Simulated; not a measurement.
# Ni2SnV, r2SCAN: a self-consistent calculation at fixed positions

Program: an electronic-structure code (development build), plane waves with its own PAW datasets. The cell is a slab in vacuum. It was generated, and needn't be a real material.

## Input

Lengths are in Å, energies in eV and positions fractional. Keys for the starting density, mixing and convergence are left out.

```yaml
crystal:
  lattice:
    - [4.164363, 0.0, 0.0]
    - [-2.085848, -3.607215, 0.0]
    - [0.0, 0.0, 19.50846941]
  atoms:
    - { symbol: Ni, position: [0.252726, 0.662421, 0.4357082] }
    - { symbol: Ni, position: [0.899074, 0.034617, 0.52734834] }
    - { symbol: Sn, position: [0.312067, 0.711562, 0.56429181] }
    - { symbol: V, position: [0.648217, 0.422326, 0.48071088] }
kpoints:
  mp_grid: { grid: [5, 5, 1], shift: [0.0, 0.0, 0.0] }
magnetization:
  spin_polarized: false
scf:
  occupations: { method: cold, width: 0.0304 }
  lower_state_search: "off"
hamiltonian:
  pseudopotentials: { kind: paw }
  xc: r2scan
efield:
  axis: 3
  dipole_correction: true
  amplitude: -0.278
basis:
  ecutwfc: 500
```

## Result

- Free energy: -20642.4228 eV per cell, -5160.6057 eV per atom (its zero depends on the PAW datasets)
- Energy extrapolated to zero smearing: -20642.4227 eV per cell
- Valence electrons: 63
- k-points at the start of the run: 13
- Spin: not polarised

Electrons near each atom are the smooth valence density's integral over a sphere (radii in Å: Ni 1.38, Sn 1.40, V 1.40). The spheres may overlap, only waves up to 11 Å⁻¹ are summed, and the values aren't ionic charges.

| Atom | Electrons |
|---|---|
| Ni 1 | 17.49 |
| Ni 2 | 17.95 |
| Sn 3 | 12.50 |
| V 4 | 12.06 |

Long-wave Fourier components of the smooth valence density, as its integral over the cell times exp(-iG·r), in electrons:

| h k l | d, Å | Re | Im |
|---|---|---|---|
| 0 0 1 | 19.509 | -59.4 | -0.07 |
| 0 0 2 | 9.754 | 49.6 | 0.13 |
| 0 0 3 | 6.503 | -35.8 | -0.09 |
| 0 0 4 | 4.877 | 20.8 | -0.26 |
| 0 0 5 | 3.902 | -7.18 | 1.14 |
| 1 -1 0 | 3.608 | -8.79 | 15.4 |
| 0 1 0 | 3.607 | -3.70 | 14.0 |
| 1 0 0 | 3.605 | 2.62 | -7.05 |
| 1 -1 1 | 3.548 | 5.27 | -10.8 |
| 1 -1 -1 | 3.548 | 9.31 | -17.5 |
| 0 1 1 | 3.547 | 4.36 | -6.79 |
| 0 1 -1 | 3.547 | 1.67 | -17.8 |
| 1 0 1 | 3.545 | -5.78 | 6.69 |
| 1 0 -1 | 3.545 | 0.19 | 3.98 |

This state isn't known to be the ground state.
